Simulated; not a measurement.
# Cd2, HSE06: a self-consistent calculation at fixed positions

Program: an electronic-structure code (development build), plane waves with its own PAW datasets. The cell is a known structure type with other elements put in, at an estimated volume. It was generated, and needn't be a real material.

## Input

Lengths are in Å, energies in eV and positions fractional. Keys for the starting density, mixing and convergence are left out.

```yaml
crystal:
  lattice:
    - [3.298065, 0.0, 0.0]
    - [-1.649033, 2.856214, 0.0]
    - [0.0, 0.0, 5.138062]
  atoms:
    - { symbol: Cd, position: [0.33333, 0.66667, 0.25] }
    - { symbol: Cd, position: [0.66666, 0.33333, 0.75] }
kpoints:
  mp_grid: { grid: [4, 4, 2], shift: [0, 0, 0] }
magnetization:
  spin_polarized: false
scf:
  occupations: { method: gaussian, width: 0.0259 }
hamiltonian:
  pseudopotentials: { kind: paw }
  xc: hse06
basis:
  ecutwfc: 420
```

## Result

The hybrid ran on the mesh above. Its free energy and density were then corrected to a 6×6×4 mesh, by adding the change that a PBE run showed between the two meshes.

- Free energy: -16516.1082 eV per cell, -8258.0541 eV per atom (its zero depends on the PAW datasets)
- Valence electrons: 40
- k-points at the start of the run: 8
- Spin: not polarised

Electrons near each atom are the smooth valence density's integral over a sphere (radii in Å: Cd 1.40). The spheres may overlap, only waves up to 11 Å⁻¹ are summed, and the values aren't ionic charges.

| Atom | Electrons |
|---|---|
| Cd 1 | 18.62 |
| Cd 2 | 18.62 |

Long-wave Fourier components of the smooth valence density, as its integral over the cell times exp(-iG·r), in electrons:

| h k l | d, Å | Re | Im |
|---|---|---|---|
| 1 0 0 | 2.856 | -13.0 | 0.00 |
| 0 1 0 | 2.856 | -13.0 | 0.00 |
| 1 -1 0 | 2.856 | -13.0 | 0.00 |
| 0 0 2 | 2.569 | -23.8 | 0.00 |
| 1 0 1 | 2.496 | -20.2 | 0.00 |
| 1 0 -1 | 2.496 | 20.2 | 0.00 |
| 0 1 1 | 2.496 | 20.2 | 0.00 |
| 0 1 -1 | 2.496 | -20.2 | 0.00 |
| 1 -1 1 | 2.496 | 20.2 | 0.00 |
| 1 -1 -1 | 2.496 | -20.2 | 0.00 |
| 0 1 2 | 1.910 | 8.77 | 0.00 |
| 0 1 -2 | 1.910 | 8.77 | 0.00 |
| 1 0 2 | 1.910 | 8.77 | 0.00 |
| 1 0 -2 | 1.910 | 8.77 | 0.00 |

This state isn't known to be the ground state.
